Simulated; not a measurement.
# Ge4Ag4Li8, r2SCAN: a self-consistent calculation at fixed positions

Program: an electronic-structure code (development build), plane waves with its own PAW datasets. The cell is strained, with displaced atoms. It was generated, and needn't be a real material.

## Input

Lengths are in Å, energies in eV and positions fractional. Keys for the starting density, mixing and convergence are left out.

```yaml
crystal:
  lattice:
    - [4.487095, -0.013001, 0.001489]
    - [-2.254806, 3.892873, 0.004153]
    - [-2.242529, 1.320085, 14.22816]
  atoms:
    - { symbol: Ge, position: [0.304854, 0.713661, 0.858742] }
    - { symbol: Ge, position: [0.693342, 0.258695, 0.159761] }
    - { symbol: Ge, position: [0.478843, 0.437684, 0.590532] }
    - { symbol: Ge, position: [0.451804, 0.546021, 0.407958] }
    - { symbol: Ag, position: [0.98971, 0.056259, 0.914783] }
    - { symbol: Ag, position: [0.044557, 0.018437, 0.105387] }
    - { symbol: Ag, position: [0.203412, 0.795859, 0.652766] }
    - { symbol: Ag, position: [0.748635, 0.195832, 0.338547] }
    - { symbol: Li, position: [0.575386, 0.41983, 0.773494] }
    - { symbol: Li, position: [0.356162, 0.565558, 0.224238] }
    - { symbol: Li, position: [0.889248, 0.097282, 0.719959] }
    - { symbol: Li, position: [0.128654, 0.933734, 0.307075] }
    - { symbol: Li, position: [0.138409, 0.78379, 0.473894] }
    - { symbol: Li, position: [0.823148, 0.145903, 0.529254] }
    - { symbol: Li, position: [0.387962, 0.604841, 0.041231] }
    - { symbol: Li, position: [0.639665, 0.283733, 0.96833] }
kpoints:
  mp_grid: { grid: [5, 5, 2], shift: [0.0, 0.0, 0.0] }
magnetization:
  spin_polarized: false
scf:
  occupations: { method: fermi_dirac }
  lower_state_search: "off"
hamiltonian:
  pseudopotentials: { kind: paw }
  xc: r2scan
basis:
  ecutwfc: 500
```

## Result

- Free energy: -49272.7735 eV per cell, -3079.5483 eV per atom (its zero depends on the PAW datasets)
- Energy extrapolated to zero smearing: -49272.7302 eV per cell
- Valence electrons: 156
- k-points at the start of the run: 26
- Spin: not polarised

Electrons near each atom are the smooth valence density's integral over a sphere (radii in Å: Ge 1.40, Ag 1.40, Li 1.40). The spheres may overlap, only waves up to 11 Å⁻¹ are summed, and the values aren't ionic charges.

| Atom | Electrons |
|---|---|
| Ge 1 | 12.89 |
| Ge 2 | 13.01 |
| Ge 3 | 12.97 |
| Ge 4 | 12.99 |
| Ag 5 | 18.20 |
| Ag 6 | 18.23 |
| Ag 7 | 18.17 |
| Ag 8 | 18.23 |
| Li 9 | 2.70 |
| Li 10 | 2.78 |
| Li 11 | 2.68 |
| Li 12 | 2.85 |
| Li 13 | 2.85 |
| Li 14 | 2.78 |
| Li 15 | 2.89 |
| Li 16 | 2.82 |

Long-wave Fourier components of the smooth valence density, as the integral over the cell of the density times exp(-iG·r), in electrons:

| h k l | d, Å | Re | Im |
|---|---|---|---|
| 0 0 1 | 14.227 | 2.45 | -3.53 |
| 0 0 2 | 7.114 | 1.73 | -1.02 |
| 0 0 3 | 4.742 | 6.34 | 6.82 |
| 1 -1 -1 | 3.880 | 7.94 | 2.61 |
| 0 1 0 | 3.869 | 13.1 | -8.81 |
| 1 0 0 | 3.861 | 3.12 | -7.66 |
| 1 -1 0 | 3.832 | 2.00 | 6.18 |
| 0 1 1 | 3.825 | -1.67 | -9.30 |
| 1 0 -1 | 3.813 | -1.66 | -1.28 |
| 1 -1 -2 | 3.660 | 58.8 | 9.20 |
| 0 1 -1 | 3.649 | 57.2 | -2.59 |
| 1 0 1 | 3.646 | 57.1 | 3.34 |
| 0 0 4 | 3.557 | -59.5 | 5.76 |
| 1 -1 1 | 3.543 | 12.8 | 6.19 |

This state isn't known to be the ground state.
